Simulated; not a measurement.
# Si4Nd2, PBE +U: a self-consistent calculation at fixed positions

Program: an electronic-structure code (development build), plane waves with its own PAW datasets. The cell is strained, with displaced atoms. It was generated, and needn't be a real material.

## Input

Lengths are in Å, energies in eV and positions fractional. Keys for the starting density, mixing and convergence are left out.

```yaml
crystal:
  lattice:
    - [0.11761, 4.213234, -0.075514]
    - [4.103943, 0.11761, 0.033845]
    - [2.054957, 2.289962, -7.001546]
  atoms:
    - { symbol: Si, position: [0.409757, 0.421237, 0.211576] }
    - { symbol: Si, position: [0.151558, 0.649746, 0.69872] }
    - { symbol: Si, position: [0.277882, 0.806528, 0.34338] }
    - { symbol: Si, position: [0.569152, 0.623395, 0.825696] }
    - { symbol: Nd, position: [0.014242, 0.013503, 0.002288], spin: 3.0 }
    - { symbol: Nd, position: [0.742288, 0.233068, 0.517637], spin: -3.0 }
kpoints:
  mp_grid: { grid: [5, 5, 3], shift: [0.5, 0.0, 0.0] }
magnetization:
  spin_polarized: true
scf:
  occupations: { method: fermi_dirac }
hamiltonian:
  pseudopotentials: { kind: paw }
  xc: pbe
  hubbard:
    projectors: all-electron-ortho-atomic
    sites: [{ species: Nd, l: f, u_eff: 5.53 }]
basis:
  ecutwfc: 420
```

## Result

- Free energy: -17206.3760 eV per cell, -2867.7293 eV per atom (its zero depends on the PAW datasets)
- Energy extrapolated to zero smearing: -17206.3344 eV per cell
- Valence electrons: 44
- k-points at the start of the run: 38
- Spin: collinear
- Total spin moment of the cell: about 0.0 μB

Electrons near each atom are the smooth valence density's integral over a sphere (radii in Å: Si 1.40, Nd 1.40). The spheres may overlap, only waves up to 11 Å⁻¹ are summed, and the values aren't ionic charges. The spin moments are the program's own, from other spheres that don't overlap.

| Atom | Electrons | Spin moment, μB |
|---|---|---|
| Si 1 | 3.65 | 0.00 |
| Si 2 | 3.66 | 0.00 |
| Si 3 | 3.71 | 0.00 |
| Si 4 | 3.62 | 0.00 |
| Nd 5 | 11.53 | 3.03 |
| Nd 6 | 11.58 | -3.01 |

Long-wave Fourier components of the smooth valence density, as its integral over the cell times exp(-iG·r), in electrons:

| h k l | d, Å | Re | Im |
|---|---|---|---|
| 0 0 1 | 6.976 | -0.49 | 1.28 |
| 1 0 1 | 4.068 | 4.96 | -6.66 |
| 1 0 0 | 3.987 | 5.64 | 4.18 |
| 0 1 0 | 3.951 | 5.96 | -5.51 |
| 0 1 1 | 3.914 | 5.52 | 5.52 |
| 0 0 2 | 3.488 | 11.0 | -0.82 |
| 1 0 2 | 3.178 | 9.07 | 6.59 |
| 0 1 -1 | 3.103 | 5.90 | 6.13 |
| 1 0 -1 | 3.064 | 7.96 | -6.88 |
| 0 1 2 | 3.048 | 6.24 | -7.91 |
| 1 1 1 | 3.023 | -0.04 | -2.51 |
| 1 -1 0 | 2.855 | -0.06 | 0.62 |
| 1 1 2 | 2.787 | 12.3 | -1.66 |
| 1 1 0 | 2.760 | 13.1 | 0.23 |

This state isn't known to be the ground state. An open f shell has many self-consistent states, and a run often ends in a higher one.
